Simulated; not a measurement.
# Pd2Dy2, PBE: a self-consistent calculation at fixed positions

Program: an electronic-structure code (development build), plane waves with its own PAW datasets. The cell is strained, with displaced atoms. It was generated, and needn't be a real material.

## Input

Lengths are in Å, energies in eV and positions fractional. Keys for the starting density, mixing and convergence are left out.

```yaml
crystal:
  lattice:
    - [7.191652, -0.012773, 0.009656]
    - [-0.006387, 3.606245, 0.000888]
    - [0.004828, 0.000888, 3.591528]
  atoms:
    - { symbol: Pd, position: [0.23528, 0.484798, 0.473111] }
    - { symbol: Pd, position: [0.747542, 0.47843, 0.527871] }
    - { symbol: Dy, position: [0.980877, 0.995579, 0.994907] }
    - { symbol: Dy, position: [0.483834, 0.964375, 0.011481] }
kpoints:
  mp_grid: { grid: [3, 5, 5], shift: [0.0, 0.5, 0.5] }
magnetization:
  spin_polarized: false
scf:
  occupations: { method: fermi_dirac }
  lower_state_search: "off"
hamiltonian:
  pseudopotentials: { kind: paw }
  xc: pbe
basis:
  ecutwfc: 420
```

## Result

- Free energy: -35152.4176 eV per cell, -8788.1044 eV per atom (its zero depends on the PAW datasets)
- Energy extrapolated to zero smearing: -35151.5975 eV per cell
- Valence electrons: 76
- k-points at the start of the run: 38
- Spin: not polarised

Electrons near each atom are the smooth valence density's integral over a sphere (radii in Å: Pd 1.40, Dy 1.40). The spheres may overlap, only waves up to 11 Å⁻¹ are summed, and the values aren't ionic charges.

| Atom | Electrons |
|---|---|
| Pd 1 | 17.23 |
| Pd 2 | 17.24 |
| Dy 3 | 17.86 |
| Dy 4 | 17.83 |

Long-wave Fourier components of the smooth valence density, as the integral over the cell of the density times exp(-iG·r), in electrons:

| h k l | d, Å | Re | Im |
|---|---|---|---|
| 1 0 0 | 7.192 | 1.25 | 0.40 |
| 0 1 0 | 3.606 | 1.69 | 0.49 |
| 2 0 0 | 3.596 | 1.39 | 3.41 |
| 0 0 1 | 3.591 | 2.22 | -0.49 |
| 1 -1 0 | 3.228 | -1.40 | 2.94 |
| 1 1 0 | 3.219 | 0.11 | -2.36 |
| 1 0 1 | 3.217 | -5.31 | 1.36 |
| 1 0 -1 | 3.210 | 3.45 | -0.93 |
| 2 -1 0 | 2.551 | 42.1 | 1.97 |
| 0 1 1 | 2.545 | 41.8 | 4.57 |
| 2 0 1 | 2.545 | 41.1 | 6.48 |
| 0 1 -1 | 2.544 | 41.3 | 5.53 |
| 2 1 0 | 2.542 | 40.3 | 12.0 |
| 2 0 -1 | 2.538 | 41.3 | 7.52 |

This state isn't known to be the ground state. Spin polarisation was switched off, and a magnetic state may lie much lower.
